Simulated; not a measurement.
# Ni2Ti4O8, a composed functional: a self-consistent calculation at fixed positions

Program: an electronic-structure code (development build), plane waves with its own PAW datasets. The cell is a known structure type with other elements put in, at an estimated volume. It was generated, and needn't be a real material.

## Input

Lengths are in Å, energies in eV and positions fractional. Keys for the starting density, mixing and convergence are left out.

```yaml
crystal:
  lattice:
    - [0.0, 4.31139834, 4.31139834]
    - [4.31139834, 0.0, 4.31139834]
    - [4.31139834, 4.31139834, 0.0]
  atoms:
    - { symbol: Ni, position: [0.125, 0.125, 0.125] }
    - { symbol: Ni, position: [0.875, 0.875, 0.875] }
    - { symbol: Ti, position: [0.5, 0.5, 0.5] }
    - { symbol: Ti, position: [0.0, 0.5, 0.5] }
    - { symbol: Ti, position: [0.5, 0.5, 0.0] }
    - { symbol: Ti, position: [0.5, 0.0, 0.5] }
    - { symbol: O, position: [0.2605, 0.2605, 0.2605] }
    - { symbol: O, position: [0.2815, 0.7395, 0.7395] }
    - { symbol: O, position: [0.2605, 0.2605, 0.7185] }
    - { symbol: O, position: [0.7395, 0.2815, 0.7395] }
    - { symbol: O, position: [0.7185, 0.2605, 0.2605] }
    - { symbol: O, position: [0.7395, 0.7395, 0.7395] }
    - { symbol: O, position: [0.2605, 0.7185, 0.2605] }
    - { symbol: O, position: [0.7395, 0.7395, 0.2815] }
kpoints:
  mp_grid: { grid: [4, 4, 4], shift: [0.0, 0.0, 0.0] }
magnetization:
  spin_polarized: false
scf:
  occupations: { method: fermi_dirac, width: 0.0313 }
  lower_state_search: "off"
hamiltonian:
  pseudopotentials: { kind: paw }
  xc: { exchange: { b88: 0.54, slater: 0.46 }, correlation: lyp }
basis:
  ecutwfc: 420
```

## Result

- Free energy: -25970.4194 eV per cell, -1855.0300 eV per atom (its zero depends on the PAW datasets)
- Energy extrapolated to zero smearing: -25970.4001 eV per cell
- Valence electrons: 132
- k-points at the start of the run: 8
- Spin: not polarised

Electrons near each atom are the smooth valence density's integral over a sphere (radii in Å: Ni 1.38, Ti 1.40, O 0.95). The spheres may overlap, only waves up to 11 Å⁻¹ are summed, and the values aren't ionic charges.

| Atom | Electrons |
|---|---|
| Ni 1 | 17.65 |
| Ni 2 | 17.65 |
| Ti 3 | 11.39 |
| Ti 4 | 11.39 |
| Ti 5 | 11.39 |
| Ti 6 | 11.39 |
| O 7 | 5.68 |
| O 8 | 5.68 |
| O 9 | 5.68 |
| O 10 | 5.68 |
| O 11 | 5.68 |
| O 12 | 5.68 |
| O 13 | 5.68 |
| O 14 | 5.68 |

Long-wave Fourier components of the smooth valence density, as its integral over the cell times exp(-iG·r), in electrons:

| h k l | d, Å | Re | Im |
|---|---|---|---|
| 0 0 1 | 4.978 | -0.80 | 0.00 |
| 0 1 0 | 4.978 | -0.80 | 0.00 |
| 1 0 0 | 4.978 | -0.80 | 0.00 |
| 1 1 1 | 4.978 | 0.80 | 0.00 |
| 0 1 -1 | 3.049 | 28.0 | 0.00 |
| 1 0 -1 | 3.049 | 28.0 | 0.00 |
| 1 1 2 | 3.049 | -28.0 | 0.00 |
| 1 -1 0 | 3.049 | 28.0 | 0.00 |
| 1 2 1 | 3.049 | -28.0 | 0.00 |
| 2 1 1 | 3.049 | -28.0 | 0.00 |
| 0 1 2 | 2.600 | -29.5 | 0.00 |
| 0 2 1 | 2.600 | -29.5 | 0.00 |
| 1 0 2 | 2.600 | -29.5 | 0.00 |
| 1 1 -1 | 2.600 | 29.5 | 0.00 |

This state isn't known to be the ground state.
